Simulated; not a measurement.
# Bi2Te2SF4Si, PBE: a self-consistent calculation at fixed positions

Program: an electronic-structure code (development build), plane waves with its own PAW datasets. The cell is a stack of two films. It was generated, and needn't be a real material.

## Input

Lengths are in Å, energies in eV and positions fractional. Keys for the starting density, mixing and convergence are left out.

```yaml
crystal:
  lattice:
    - [4.458089, 0.168822, 0.097462]
    - [-1.993678, -4.207486, -0.039818]
    - [0.287791, -0.001378, 14.039255]
  atoms:
    - { symbol: Bi, position: [0.621589, 0.15673, 0.056126] }
    - { symbol: Bi, position: [0.289734, 0.478949, 0.286063] }
    - { symbol: Te, position: [0.954517, 0.823169, 0.599203] }
    - { symbol: Te, position: [0.608956, 0.149959, 0.408116] }
    - { symbol: S, position: [0.948641, 0.806624, 0.170963] }
    - { symbol: F, position: [0.051346, 0.376238, 0.948269] }
    - { symbol: F, position: [0.038678, 0.375932, 0.717423] }
    - { symbol: F, position: [0.51532, 0.200816, 0.830277] }
    - { symbol: F, position: [0.86484, 0.851709, 0.833892] }
    - { symbol: Si, position: [0.864625, 0.19913, 0.827712] }
kpoints:
  mp_grid: { grid: [5, 4, 2], shift: [0.5, 0.5, 0.0] }
magnetization:
  spin_polarized: false
scf:
  occupations: { method: fermi_dirac }
  lower_state_search: "off"
hamiltonian:
  pseudopotentials: { kind: paw }
  xc: pbe
basis:
  ecutwfc: 420
```

## Result

- Free energy: -43523.9902 eV per cell, -4352.3990 eV per atom (its zero depends on the PAW datasets)
- Energy extrapolated to zero smearing: -43523.8830 eV per cell
- Valence electrons: 100
- k-points at the start of the run: 20
- Spin: not polarised

Electrons near each atom are the smooth valence density's integral over a sphere (radii in Å: Bi 1.40, Te 1.40, S 1.32, F 0.96, Si 1.40). The spheres may overlap, only waves up to 11 Å⁻¹ are summed, and the values aren't ionic charges.

| Atom | Electrons |
|---|---|
| Bi 1 | 12.62 |
| Bi 2 | 12.63 |
| Te 3 | 13.83 |
| Te 4 | 13.92 |
| S 5 | 5.06 |
| F 6 | 6.68 |
| F 7 | 6.68 |
| F 8 | 6.80 |
| F 9 | 6.76 |
| Si 10 | 6.23 |

Long-wave Fourier components of the smooth valence density, as its integral over the cell times exp(-iG·r), in electrons:

| h k l | d, Å | Re | Im |
|---|---|---|---|
| 0 0 1 | 14.030 | 1.06 | 0.72 |
| 0 0 2 | 7.015 | -3.63 | 7.59 |
| 0 0 3 | 4.676 | 6.35 | -1.50 |
| 0 1 0 | 4.129 | 6.28 | -16.3 |
| 0 1 1 | 3.964 | -6.42 | -5.10 |
| 0 1 -1 | 3.958 | 2.48 | -16.0 |
| 1 0 0 | 3.954 | 6.53 | 11.8 |
| 1 -1 0 | 3.892 | -9.82 | -1.34 |
| 1 0 1 | 3.845 | -9.30 | 21.4 |
| 1 -1 1 | 3.785 | 0.16 | 12.0 |
| 1 0 -1 | 3.768 | 4.99 | -17.1 |
| 1 -1 -1 | 3.716 | -12.2 | -1.27 |
| 0 1 2 | 3.562 | 30.7 | -7.93 |
| 0 1 -2 | 3.554 | -4.51 | -1.99 |

This state isn't known to be the ground state.
